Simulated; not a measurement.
# Pd4Sb4Yb4, PBE: a self-consistent calculation at fixed positions

Program: an electronic-structure code (development build), plane waves with its own PAW datasets. The cell is disordered. It was generated, and needn't be a real material.

## Input

Lengths are in Å, energies in eV and positions fractional. Keys for the starting density, mixing and convergence are left out.

```yaml
crystal:
  lattice:
    - [5.792676, 0.742771, -0.515648]
    - [0.177044, 7.984272, -0.073487]
    - [1.232387, -1.133453, 6.44995]
  atoms:
    - { symbol: Pd, position: [0.539253, 0.024925, 0.618944] }
    - { symbol: Pd, position: [0.95066, 0.885623, 0.15609] }
    - { symbol: Pd, position: [0.487656, 0.315819, 0.452976] }
    - { symbol: Pd, position: [0.135967, 0.917338, 0.519431] }
    - { symbol: Sb, position: [0.270979, 0.091475, 0.219688] }
    - { symbol: Sb, position: [0.836847, 0.799853, 0.772507] }
    - { symbol: Sb, position: [0.177739, 0.487744, 0.21795] }
    - { symbol: Sb, position: [0.194449, 0.234823, 0.883321] }
    - { symbol: Yb, position: [0.680608, 0.252878, 0.004817] }
    - { symbol: Yb, position: [0.927088, 0.419997, 0.598796] }
    - { symbol: Yb, position: [0.550545, 0.707105, 0.237291] }
    - { symbol: Yb, position: [0.3911, 0.649495, 0.762289] }
kpoints:
  mp_grid: { grid: [3, 3, 3], shift: [0.5, 0.0, 0.5] }
magnetization:
  spin_polarized: false
scf:
  occupations: { method: fermi_dirac }
  lower_state_search: "off"
hamiltonian:
  pseudopotentials: { kind: paw }
  xc: pbe
basis:
  ecutwfc: 420
```

## Result

- Free energy: -109014.1664 eV per cell, -9084.5139 eV per atom (its zero depends on the PAW datasets)
- Energy extrapolated to zero smearing: -109013.9127 eV per cell
- Valence electrons: 228
- k-points at the start of the run: 14
- Spin: not polarised

Electrons near each atom are the smooth valence density's integral over a sphere (radii in Å: Pd 1.40, Sb 1.40, Yb 1.40). The spheres may overlap, only waves up to 11 Å⁻¹ are summed, and the values aren't ionic charges.

| Atom | Electrons |
|---|---|
| Pd 1 | 17.25 |
| Pd 2 | 17.23 |
| Pd 3 | 17.28 |
| Pd 4 | 17.25 |
| Sb 5 | 13.22 |
| Sb 6 | 13.23 |
| Sb 7 | 13.20 |
| Sb 8 | 13.32 |
| Yb 9 | 22.03 |
| Yb 10 | 22.08 |
| Yb 11 | 22.01 |
| Yb 12 | 22.01 |

Long-wave Fourier components of the smooth valence density, as its integral over the cell times exp(-iG·r), in electrons:

| h k l | d, Å | Re | Im |
|---|---|---|---|
| 0 1 0 | 7.755 | 1.39 | -1.17 |
| 0 0 1 | 6.525 | -10.6 | 2.80 |
| 1 0 0 | 5.765 | -17.3 | -7.72 |
| 0 1 -1 | 5.534 | -0.73 | 1.38 |
| 1 1 0 | 5.044 | 6.29 | -0.17 |
| 0 1 1 | 4.584 | 4.36 | -11.4 |
| 1 0 1 | 4.564 | -5.84 | 14.6 |
| 1 -1 0 | 4.298 | 3.95 | -2.98 |
| 1 0 -1 | 4.112 | 8.66 | 8.01 |
| 1 1 -1 | 4.052 | 10.6 | 14.6 |
| 1 -1 1 | 3.935 | 6.56 | -9.74 |
| 1 1 1 | 3.932 | 14.4 | 7.43 |
| 0 2 0 | 3.877 | -21.9 | 16.7 |
| 0 2 -1 | 3.650 | -42.0 | -24.2 |

This state isn't known to be the ground state.
